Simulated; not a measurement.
# SSc, PBE: a self-consistent calculation at fixed positions

Program: an electronic-structure code (development build), plane waves with its own PAW datasets. The cell is a known structure type with other elements put in, then strained and with its atoms displaced. It was generated, and needn't be a real material.

## Input

Lengths are in Å, energies in eV and positions fractional. Keys for the starting density, mixing and convergence are left out.

```yaml
crystal:
  lattice:
    - [0.02786, 2.61667, 2.609081]
    - [2.659886, -0.001238, 2.638179]
    - [2.605096, 2.590978, 0.053551]
  atoms:
    - { symbol: S, position: [0.493564, 0.508509, 0.482817] }
    - { symbol: Sc, position: [0.982093, 0.995226, 0.016265] }
kpoints:
  mp_grid: { grid: [6, 6, 6], shift: [0.5, 0.5, 0.0] }
magnetization:
  spin_polarized: false
scf:
  occupations: { method: fermi_dirac }
  lower_state_search: "off"
hamiltonian:
  pseudopotentials: { kind: paw }
  xc: pbe
basis:
  ecutwfc: 420
```

## Result

- Free energy: -3041.6180 eV per cell, -1520.8090 eV per atom (its zero depends on the PAW datasets)
- Energy extrapolated to zero smearing: -3041.5973 eV per cell
- Valence electrons: 17
- k-points at the start of the run: 108
- Spin: not polarised

Electrons near each atom are the smooth valence density's integral over a sphere (radii in Å: S 1.32, Sc 1.40). The spheres may overlap, only waves up to 11 Å⁻¹ are summed, and the values aren't ionic charges.

| Atom | Electrons |
|---|---|
| S 1 | 5.55 |
| Sc 2 | 9.68 |

Long-wave Fourier components of the smooth valence density, as its integral over the cell times exp(-iG·r), in electrons:

| h k l | d, Å | Re | Im |
|---|---|---|---|
| 0 1 0 | 3.042 | 3.69 | 0.35 |
| 1 1 1 | 3.040 | 3.69 | -0.01 |
| 1 0 0 | 2.997 | 3.64 | 0.61 |
| 0 0 1 | 2.958 | 3.65 | -0.94 |
| 0 1 1 | 2.618 | 7.59 | -0.30 |
| 1 0 1 | 2.604 | 7.53 | 0.35 |
| 1 1 0 | 2.596 | 7.45 | 0.76 |
| 1 2 1 | 1.873 | 4.26 | 0.28 |
| 1 -1 0 | 1.856 | 4.17 | 0.35 |
| 2 1 1 | 1.847 | 4.09 | 0.62 |
| 1 1 2 | 1.837 | 4.08 | -0.11 |
| 0 1 -1 | 1.830 | 4.02 | 0.38 |
| 1 0 -1 | 1.815 | 3.90 | 0.71 |
| 0 2 1 | 1.594 | 2.70 | -0.10 |

This state isn't known to be the ground state.
